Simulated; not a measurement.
# ZrRh3B2, a composed functional: a self-consistent calculation at fixed positions

Program: an electronic-structure code (development build), plane waves with its own PAW datasets. The cell is a known structure type with other elements put in, at an estimated volume. It was generated, and needn't be a real material.

## Input

Lengths are in Å, energies in eV and positions fractional. Keys for the starting density, mixing and convergence are left out.

```yaml
crystal:
  lattice:
    - [2.539994, 4.399397, 0.0]
    - [-2.539994, 4.399397, 0.0]
    - [0.0, 0.0, 3.178779]
  atoms:
    - { symbol: Zr, position: [0.0, 0.0, 0.0] }
    - { symbol: Rh, position: [0.5, 0.5, 0.5] }
    - { symbol: Rh, position: [0.5, 0.0, 0.5] }
    - { symbol: Rh, position: [0.0, 0.5, 0.5] }
    - { symbol: B, position: [0.3333, 0.3334, 0.0] }
    - { symbol: B, position: [0.6666, 0.6667, 0.0] }
kpoints:
  mp_grid: { grid: [4, 4, 6], shift: [0.0, 0.0, 0.5] }
magnetization:
  spin_polarized: false
scf:
  occupations: { method: methfessel_paxton, width: 0.0205 }
  lower_state_search: "off"
hamiltonian:
  pseudopotentials: { kind: paw }
  xc: { exchange: r2scan, correlation: pbe }
basis:
  ecutwfc: 500
```

## Result

- Free energy: -23755.2837 eV per cell, -3959.2139 eV per atom (its zero depends on the PAW datasets)
- Energy extrapolated to zero smearing: -23755.2836 eV per cell
- Valence electrons: 69
- k-points at the start of the run: 21
- Spin: not polarised

Electrons near each atom are the smooth valence density's integral over a sphere (radii in Å: Zr 1.40, Rh 1.40, B 1.15). The spheres may overlap, only waves up to 11 Å⁻¹ are summed, and the values aren't ionic charges.

| Atom | Electrons |
|---|---|
| Zr 1 | 9.95 |
| Rh 2 | 17.01 |
| Rh 3 | 17.00 |
| Rh 4 | 17.00 |
| B 5 | 3.21 |
| B 6 | 3.21 |

Long-wave Fourier components of the smooth valence density, as its integral over the cell times exp(-iG·r), in electrons:

| h k l | d, Å | Re | Im |
|---|---|---|---|
| 0 1 0 | 4.399 | -7.32 | 0.00 |
| 1 0 0 | 4.399 | -7.32 | 0.00 |
| 1 1 0 | 4.399 | -7.31 | 0.00 |
| 0 0 1 | 3.179 | -24.5 | 0.00 |
| 0 1 1 | 2.577 | 13.0 | 0.00 |
| 0 1 -1 | 2.577 | 13.0 | 0.00 |
| 1 0 1 | 2.577 | 13.0 | 0.00 |
| 1 0 -1 | 2.577 | 13.0 | 0.00 |
| 1 1 1 | 2.577 | 13.0 | 0.00 |
| 1 1 -1 | 2.577 | 13.0 | 0.00 |
| 1 -1 0 | 2.540 | -2.53 | 0.00 |
| 1 2 0 | 2.540 | -2.53 | 0.00 |
| 2 1 0 | 2.540 | -2.53 | 0.00 |
| 0 2 0 | 2.200 | 26.0 | 0.00 |

This state isn't known to be the ground state.
